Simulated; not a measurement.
# BaDy2CoO5, PBE: a self-consistent calculation at fixed positions

Program: an electronic-structure code (development build), plane waves with its own PAW datasets. The cell matches entry 2002135 of the Crystallography Open Database, at 0.985 times its volume per atom.

## Input

Lengths are in Å, energies in eV and positions fractional. Keys for the starting density, mixing and convergence are left out.

```yaml
crystal:
  lattice:
    - [0.0, 5.768101, 0.0]
    - [3.735636, 0.0, 0.0]
    - [1.867818, 2.88405, -5.727312]
  atoms:
    - { symbol: Ba, position: [0.0, 0.0, 0.0] }
    - { symbol: Dy, position: [0.7036, 0.2036, 0.5928] }
    - { symbol: Dy, position: [0.2964, 0.7964, 0.4072] }
    - { symbol: Co, position: [0.5, 0.5, 0.0] }
    - { symbol: O, position: [0.5, 0.0, 0.0] }
    - { symbol: O, position: [0.109, 0.351, 0.298] }
    - { symbol: O, position: [0.593, 0.351, 0.298] }
    - { symbol: O, position: [0.891, 0.649, 0.702] }
    - { symbol: O, position: [0.407, 0.649, 0.702] }
kpoints:
  mp_grid: { grid: [4, 5, 3], shift: [0.0, 0.0, 0.5] }
magnetization:
  spin_polarized: false
scf:
  occupations: { method: fermi_dirac }
  lower_state_search: "off"
hamiltonian:
  pseudopotentials: { kind: paw }
  xc: pbe
basis:
  ecutwfc: 420
```

## Result

- Free energy: -35126.3081 eV per cell, -3902.9231 eV per atom (its zero depends on the PAW datasets)
- Energy extrapolated to zero smearing: -35125.5252 eV per cell
- Valence electrons: 97
- k-points at the start of the run: 31
- Spin: not polarised

Electrons near each atom are the smooth valence density's integral over a sphere (radii in Å: Ba 1.40, Dy 1.40, Co 1.39, O 0.95). The spheres may overlap, only waves up to 11 Å⁻¹ are summed, and the values aren't ionic charges.

| Atom | Electrons |
|---|---|
| Ba 1 | 7.37 |
| Dy 2 | 18.06 |
| Dy 3 | 18.06 |
| Co 4 | 17.10 |
| O 5 | 5.76 |
| O 6 | 5.64 |
| O 7 | 5.64 |
| O 8 | 5.64 |
| O 9 | 5.64 |

Long-wave Fourier components of the smooth valence density, as the integral over the cell of the density times exp(-iG·r), in electrons:

| h k l | d, Å | Re | Im |
|---|---|---|---|
| 0 0 1 | 5.727 | -7.17 | 0.00 |
| 1 0 0 | 5.152 | -24.2 | 0.00 |
| 1 0 1 | 5.152 | -24.2 | 0.00 |
| 0 1 0 | 3.551 | -7.74 | 0.00 |
| 0 1 1 | 3.551 | -7.74 | 0.00 |
| 1 0 -1 | 3.184 | 7.47 | 0.00 |
| 1 0 2 | 3.184 | 7.47 | 0.00 |
| 1 1 1 | 3.135 | -13.4 | 0.00 |
| 1 -1 0 | 3.135 | -13.4 | 0.00 |
| 2 0 1 | 2.884 | 26.8 | 0.00 |
| 0 0 2 | 2.864 | 14.9 | 0.00 |
| 1 1 0 | 2.750 | 30.2 | 0.00 |
| 1 -1 -1 | 2.750 | 30.2 | 0.00 |
| 1 1 2 | 2.750 | 30.2 | 0.00 |

This state isn't known to be the ground state. Spin polarisation was switched off, and a magnetic state may lie much lower.
